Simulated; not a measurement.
# C2NOH7, BLYP: a self-consistent calculation at fixed positions

Program: an electronic-structure code (development build), plane waves with its own PAW datasets. The system is an isolated atom, molecule or cluster in a periodic box.

## Input

Lengths are in Å, energies in eV and positions fractional. Keys for the starting density, mixing and convergence are left out.

```yaml
crystal:
  lattice:
    - [12.218549, 0.0, 0.0]
    - [0.0, 11.11571, 0.0]
    - [0.0, 0.0, 13.162351]
  atoms:
    - { symbol: C, position: [0.445227002, 0.521544046, 0.408831188] }
    - { symbol: "N", position: [0.499002291, 0.606268813, 0.468108593] }
    - { symbol: O, position: [0.478150743, 0.560180409, 0.567960765] }
    - { symbol: C, position: [0.571503518, 0.481468658, 0.594181305] }
    - { symbol: H, position: [0.48186544, 0.44250025, 0.39373384] }
    - { symbol: H, position: [0.358193253, 0.505875142, 0.429937439] }
    - { symbol: H, position: [0.434871724, 0.56325505, 0.332509127] }
    - { symbol: H, position: [0.580473756, 0.604420238, 0.446294156] }
    - { symbol: H, position: [0.546188396, 0.393731187, 0.537911604] }
    - { symbol: H, position: [0.5541201, 0.449147957, 0.667490873] }
    - { symbol: H, position: [0.641806747, 0.51041457, 0.579184716] }
kpoints:
  mp_grid: { grid: [1, 1, 1], shift: [0.0, 0.0, 0.0] }
magnetization:
  spin_polarized: false
scf:
  occupations: { method: fermi_dirac }
  lower_state_search: "off"
hamiltonian:
  pseudopotentials: { kind: paw }
  xc: blyp
basis:
  ecutwfc: 420
```

## Result

- Free energy: -1566.6439 eV per cell, -142.4222 eV per atom (its zero depends on the PAW datasets)
- Energy extrapolated to zero smearing: -1566.6439 eV per cell
- Valence electrons: 26
- k-points at the start of the run: 1
- Spin: not polarised

Electrons near each atom are the smooth valence density's integral over a sphere (radii in Å: C 1.06, N 1.02, O 0.95, H 0.66). The spheres may overlap, only waves up to 11 Å⁻¹ are summed, and the values aren't ionic charges.

| Atom | Electrons |
|---|---|
| C 1 | 4.93 |
| N 2 | 5.54 |
| O 3 | 5.85 |
| C 4 | 4.68 |
| H 5 | 1.01 |
| H 6 | 0.85 |
| H 7 | 0.86 |
| H 8 | 0.94 |
| H 9 | 0.72 |
| H 10 | 0.93 |
| H 11 | 1.10 |

Long-wave Fourier components of the smooth valence density, as its integral over the cell times exp(-iG·r), in electrons:

| h k l | d, Å | Re | Im |
|---|---|---|---|
| 0 0 1 | 13.162 | -22.0 | 0.95 |
| 1 0 0 | 12.219 | -23.7 | -0.06 |
| 0 1 0 | 11.116 | -22.9 | 5.18 |
| 1 0 1 | 8.955 | 17.6 | -0.81 |
| 1 0 -1 | 8.955 | 22.6 | 0.89 |
| 0 1 1 | 8.492 | 20.1 | -5.83 |
| 0 1 -1 | 8.492 | 18.5 | -3.76 |
| 1 1 0 | 8.222 | 21.6 | -4.87 |
| 1 -1 0 | 8.222 | 19.9 | 5.07 |
| 1 1 1 | 6.973 | -16.5 | 5.65 |
| 1 1 -1 | 6.973 | -19.8 | 3.39 |
| 1 -1 1 | 6.973 | -13.8 | -3.98 |
| 1 -1 -1 | 6.973 | -20.0 | -5.44 |
| 0 0 2 | 6.581 | 12.6 | -1.62 |

This state isn't known to be the ground state.
